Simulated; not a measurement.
# Ni4Si4Yb2, PBE: a self-consistent calculation at fixed positions

Program: an electronic-structure code (development build), plane waves with its own PAW datasets. The cell is strained, with displaced atoms. It was generated, and needn't be a real material.

## Input

Lengths are in Å, energies in eV and positions fractional. Keys for the starting density, mixing and convergence are left out.

```yaml
crystal:
  lattice:
    - [-1.891046, 6.082488, 4.947257]
    - [3.935086, 0.005294, 0.056211]
    - [1.901634, 1.924594, -4.816357]
  atoms:
    - { symbol: Ni, position: [0.411387, 0.152014, 0.907507] }
    - { symbol: Ni, position: [0.912091, 0.250106, 0.380598] }
    - { symbol: Ni, position: [0.118076, 0.707657, 0.601522] }
    - { symbol: Ni, position: [0.627466, 0.739021, 0.101248] }
    - { symbol: Si, position: [0.211264, 0.455056, 0.416425] }
    - { symbol: Si, position: [0.674285, 0.443481, 0.86566] }
    - { symbol: Si, position: [0.320966, 0.608733, 0.079559] }
    - { symbol: Si, position: [0.822978, 0.63215, 0.56149] }
    - { symbol: Yb, position: [0.032591, 0.993247, 0.025118] }
    - { symbol: Yb, position: [0.529499, 0.009113, 0.502567] }
kpoints:
  mp_grid: { grid: [3, 5, 4], shift: [0.5, 0.5, 0.5] }
magnetization:
  spin_polarized: true
scf:
  occupations: { method: fermi_dirac }
hamiltonian:
  pseudopotentials: { kind: paw }
  xc: pbe
basis:
  ecutwfc: 420
```

## Result

- Free energy: -53496.7880 eV per cell, -5349.6788 eV per atom (its zero depends on the PAW datasets)
- Energy extrapolated to zero smearing: -53496.5890 eV per cell
- Valence electrons: 136
- k-points at the start of the run: 30
- Spin: collinear, with every site's spin moment under 0.01 μB

Electrons near each atom are the smooth valence density's integral over a sphere (radii in Å: Ni 1.38, Si 1.40, Yb 1.40). The spheres may overlap, only waves up to 11 Å⁻¹ are summed, and the values aren't ionic charges.

| Atom | Electrons |
|---|---|
| Ni 1 | 17.99 |
| Ni 2 | 17.79 |
| Ni 3 | 18.00 |
| Ni 4 | 17.89 |
| Si 5 | 4.01 |
| Si 6 | 3.85 |
| Si 7 | 3.91 |
| Si 8 | 3.76 |
| Yb 9 | 22.10 |
| Yb 10 | 22.17 |

Long-wave Fourier components of the smooth valence density, as its integral over the cell times exp(-iG·r), in electrons:

| h k l | d, Å | Re | Im |
|---|---|---|---|
| 1 0 0 | 7.491 | -0.03 | -0.06 |
| 0 0 1 | 4.966 | 0.79 | -4.64 |
| 1 0 -1 | 4.874 | -21.7 | 3.22 |
| 2 0 0 | 3.745 | 43.4 | -16.6 |
| 0 1 0 | 3.684 | 34.3 | 3.26 |
| 1 0 1 | 3.660 | 14.3 | -9.17 |
| 1 -1 -1 | 3.613 | 28.8 | -2.09 |
| 2 0 -1 | 3.551 | -2.06 | 2.59 |
| 1 -1 0 | 3.478 | -9.69 | -2.52 |
| 0 1 1 | 3.453 | 6.56 | 2.98 |
| 1 1 0 | 3.157 | -8.02 | -2.70 |
| 2 -1 -1 | 3.086 | 6.54 | -0.01 |
| 1 1 1 | 2.808 | -16.8 | -16.9 |
| 2 -1 0 | 2.803 | -11.7 | 10.0 |

This state isn't known to be the ground state.
